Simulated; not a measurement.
# Cd2Se4O10, PBE: a self-consistent calculation at fixed positions

Program: an electronic-structure code (development build), plane waves with its own PAW datasets. The cell is a slab in vacuum. It was generated, and needn't be a real material.

## Input

Lengths are in Å, energies in eV and positions fractional. Keys for the starting density, mixing and convergence are left out.

```yaml
crystal:
  lattice:
    - [7.082318, 0.0, 0.0]
    - [-2.143288, -6.751463, 0.0]
    - [0.0, 0.0, 18.087805]
  atoms:
    - { symbol: Cd, position: [0.504925, 0.686119, 0.076854] }
    - { symbol: Cd, position: [0.903903, 0.69897, 0.226996] }
    - { symbol: Se, position: [0.376704, 0.626987, 0.258994] }
    - { symbol: Se, position: [0.971008, 0.264131, 0.187321] }
    - { symbol: Se, position: [0.03907, 0.741642, 0.030467] }
    - { symbol: Se, position: [0.431722, 0.137469, 0.116821] }
    - { symbol: O, position: [0.264677, 0.804403, 0.242918] }
    - { symbol: O, position: [0.825297, 0.355229, 0.215122] }
    - { symbol: O, position: [0.158864, 0.596592, 0.069687] }
    - { symbol: O, position: [0.565802, 0.986569, 0.081938] }
    - { symbol: O, position: [0.560939, 0.67764, 0.200856] }
    - { symbol: O, position: [0.937325, 0.035507, 0.239563] }
    - { symbol: O, position: [0.853887, 0.726835, 0.100304] }
    - { symbol: O, position: [0.485279, 0.333884, 0.054664] }
    - { symbol: O, position: [0.22285, 0.364983, 0.236818] }
    - { symbol: O, position: [0.177689, 0.987656, 0.084432] }
kpoints:
  mp_grid: { grid: [3, 3, 1], shift: [0.0, 0.0, 0.0] }
magnetization:
  spin_polarized: false
scf:
  occupations: { method: fermi_dirac }
  lower_state_search: "off"
hamiltonian:
  pseudopotentials: { kind: paw }
  xc: pbe
basis:
  ecutwfc: 420
```

## Result

- Free energy: -44044.5384 eV per cell, -2752.7836 eV per atom (its zero depends on the PAW datasets)
- Energy extrapolated to zero smearing: -44044.5382 eV per cell
- Valence electrons: 164
- k-points at the start of the run: 5
- Spin: not polarised

Electrons near each atom are the smooth valence density's integral over a sphere (radii in Å: Cd 1.40, Se 1.40, O 0.95). The spheres may overlap, only waves up to 11 Å⁻¹ are summed, and the values aren't ionic charges.

| Atom | Electrons |
|---|---|
| Cd 1 | 18.63 |
| Cd 2 | 18.43 |
| Se 3 | 16.59 |
| Se 4 | 16.99 |
| Se 5 | 15.93 |
| Se 6 | 15.97 |
| O 7 | 5.66 |
| O 8 | 6.07 |
| O 9 | 5.71 |
| O 10 | 5.71 |
| O 11 | 5.81 |
| O 12 | 5.58 |
| O 13 | 5.61 |
| O 14 | 5.62 |
| O 15 | 5.62 |
| O 16 | 5.61 |

Long-wave Fourier components of the smooth valence density, as its integral over the cell times exp(-iG·r), in electrons:

| h k l | d, Å | Re | Im |
|---|---|---|---|
| 0 0 1 | 18.088 | 83.0 | -116 |
| 0 0 2 | 9.044 | -29.0 | -82.6 |
| 0 1 0 | 6.752 | -14.5 | 38.2 |
| 1 0 0 | 6.750 | 2.65 | -11.7 |
| 0 1 1 | 6.325 | 20.8 | 34.1 |
| 0 1 -1 | 6.325 | -20.7 | 7.34 |
| 1 0 1 | 6.324 | -11.6 | -12.9 |
| 1 0 -1 | 6.324 | -1.63 | -0.30 |
| 0 0 3 | 6.029 | -20.9 | -3.91 |
| 1 -1 0 | 5.716 | 1.17 | -0.18 |
| 1 -1 1 | 5.450 | 8.36 | -15.7 |
| 1 -1 -1 | 5.450 | -11.5 | -10.5 |
| 0 1 2 | 5.410 | 21.4 | 2.50 |
| 0 1 -2 | 5.410 | 5.49 | 7.68 |

This state isn't known to be the ground state.
